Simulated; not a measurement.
# TlClSi4, PBE: a self-consistent calculation at fixed positions

Program: an electronic-structure code (development build), plane waves with its own PAW datasets. The cell is a known structure type with other elements put in, at an estimated volume. It was generated, and needn't be a real material.

## Input

Lengths are in Å, energies in eV and positions fractional. Keys for the starting density, mixing and convergence are left out.

```yaml
crystal:
  lattice:
    - [0.0, 4.20922, 4.20922]
    - [4.20922, 0.0, 4.20922]
    - [4.20922, 4.20922, 0.0]
  atoms:
    - { symbol: Tl, position: [0.5, 0.5, 0.5] }
    - { symbol: Cl, position: [0.0, 0.0, 0.0] }
    - { symbol: Si, position: [0.127, 0.127, 0.127] }
    - { symbol: Si, position: [0.619, 0.127, 0.127] }
    - { symbol: Si, position: [0.127, 0.127, 0.619] }
    - { symbol: Si, position: [0.127, 0.619, 0.127] }
kpoints:
  mp_grid: { grid: [4, 4, 4], shift: [0.0, 0.0, 0.0] }
magnetization:
  spin_polarized: false
scf:
  occupations: { method: cold, width: 0.0484 }
  lower_state_search: "off"
hamiltonian:
  pseudopotentials: { kind: paw }
  xc: pbe
basis:
  ecutwfc: 420
```

## Result

- Free energy: -15052.8355 eV per cell, -2508.8059 eV per atom (its zero depends on the PAW datasets)
- Energy extrapolated to zero smearing: -15052.8338 eV per cell
- Valence electrons: 36
- k-points at the start of the run: 8
- Spin: not polarised

Electrons near each atom are the smooth valence density's integral over a sphere (radii in Å: Tl 1.40, Cl 1.28, Si 1.40). The spheres may overlap, only waves up to 11 Å⁻¹ are summed, and the values aren't ionic charges.

| Atom | Electrons |
|---|---|
| Tl 1 | 11.16 |
| Cl 2 | 7.68 |
| Si 3 | 3.75 |
| Si 4 | 3.75 |
| Si 5 | 3.75 |
| Si 6 | 3.75 |

Long-wave Fourier components of the smooth valence density, as its integral over the cell times exp(-iG·r), in electrons:

| h k l | d, Å | Re | Im |
|---|---|---|---|
| 0 0 1 | 4.860 | -1.41 | -3.50 |
| 0 1 0 | 4.860 | -1.41 | -3.50 |
| 1 0 0 | 4.860 | -1.41 | -3.50 |
| 1 1 1 | 4.860 | -1.41 | 3.50 |
| 0 1 1 | 4.209 | 13.7 | 0.00 |
| 1 0 1 | 4.209 | 13.7 | 0.00 |
| 1 1 0 | 4.209 | 13.7 | 0.00 |
| 0 1 -1 | 2.976 | 10.2 | 0.00 |
| 1 0 -1 | 2.976 | 10.2 | 0.00 |
| 1 1 2 | 2.976 | 10.2 | 0.00 |
| 1 2 1 | 2.976 | 10.2 | 0.00 |
| 1 -1 0 | 2.976 | 10.2 | 0.00 |
| 2 1 1 | 2.976 | 10.2 | 0.00 |
| 0 1 2 | 2.538 | -3.77 | -0.83 |

This state isn't known to be the ground state.
